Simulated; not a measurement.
# Rb2H6B6, PBE: a self-consistent calculation at fixed positions

Program: an electronic-structure code (development build), plane waves with its own PAW datasets. The cell is a known structure type with other elements put in, then strained and with its atoms displaced. It was generated, and needn't be a real material.

## Input

Lengths are in Å, energies in eV and positions fractional. Keys for the starting density, mixing and convergence are left out.

```yaml
crystal:
  lattice:
    - [0.002094, 4.756006, 4.774226]
    - [4.749819, 0.005343, 4.770977]
    - [4.7678, 4.770739, -0.012638]
  atoms:
    - { symbol: Rb, position: [0.243109, 0.259635, 0.246938] }
    - { symbol: Rb, position: [0.747285, 0.750792, 0.753961] }
    - { symbol: H, position: [0.75571, 0.239085, 0.24171] }
    - { symbol: H, position: [0.246171, 0.758498, 0.242711] }
    - { symbol: H, position: [0.239797, 0.752813, 0.759454] }
    - { symbol: H, position: [0.757106, 0.255388, 0.755449] }
    - { symbol: H, position: [0.238394, 0.235433, 0.758024] }
    - { symbol: H, position: [0.764888, 0.759473, 0.237088] }
    - { symbol: B, position: [0.875023, 0.128657, 0.132638] }
    - { symbol: B, position: [0.12945, 0.875964, 0.125955] }
    - { symbol: B, position: [0.125397, 0.877691, 0.876635] }
    - { symbol: B, position: [0.874529, 0.125876, 0.874323] }
    - { symbol: B, position: [0.132806, 0.126848, 0.865938] }
    - { symbol: B, position: [0.867276, 0.88093, 0.134081] }
kpoints:
  mp_grid: { grid: [4, 4, 3], shift: [0.0, 0.5, 0.5] }
magnetization:
  spin_polarized: false
scf:
  occupations: { method: fermi_dirac }
  lower_state_search: "off"
hamiltonian:
  pseudopotentials: { kind: paw }
  xc: pbe
basis:
  ecutwfc: 420
```

## Result

- Free energy: -7568.1242 eV per cell, -540.5803 eV per atom (its zero depends on the PAW datasets)
- Energy extrapolated to zero smearing: -7568.1242 eV per cell
- Valence electrons: 42
- k-points at the start of the run: 24
- Spin: not polarised

Electrons near each atom are the smooth valence density's integral over a sphere (radii in Å: Rb 1.40, H 0.66, B 1.15). The spheres may overlap, only waves up to 11 Å⁻¹ are summed, and the values aren't ionic charges.

| Atom | Electrons |
|---|---|
| Rb 1 | 7.43 |
| Rb 2 | 7.43 |
| H 3 | 0.91 |
| H 4 | 0.85 |
| H 5 | 0.82 |
| H 6 | 0.84 |
| H 7 | 0.93 |
| H 8 | 0.89 |
| B 9 | 3.79 |
| B 10 | 3.77 |
| B 11 | 3.79 |
| B 12 | 3.75 |
| B 13 | 3.85 |
| B 14 | 3.80 |

Long-wave Fourier components of the smooth valence density, as its integral over the cell times exp(-iG·r), in electrons:

| h k l | d, Å | Re | Im |
|---|---|---|---|
| 0 0 1 | 5.521 | 10.7 | -0.10 |
| 1 1 1 | 5.501 | 10.6 | -0.32 |
| 1 0 0 | 5.498 | 10.7 | -0.05 |
| 0 1 0 | 5.493 | 10.3 | -0.16 |
| 1 1 0 | 4.779 | -1.82 | -0.18 |
| 1 0 1 | 4.761 | -1.76 | -0.45 |
| 0 1 1 | 4.758 | -1.78 | 0.25 |
| 1 0 -1 | 3.377 | 10.9 | 0.26 |
| 0 1 -1 | 3.376 | 11.2 | -0.13 |
| 1 1 2 | 3.372 | 11.1 | -0.08 |
| 2 1 1 | 3.369 | 11.1 | 0.21 |
| 1 2 1 | 3.366 | 11.3 | -0.73 |
| 1 -1 0 | 3.358 | 11.2 | 0.62 |
| 1 1 -1 | 2.885 | 1.13 | 0.07 |

This state isn't known to be the ground state.
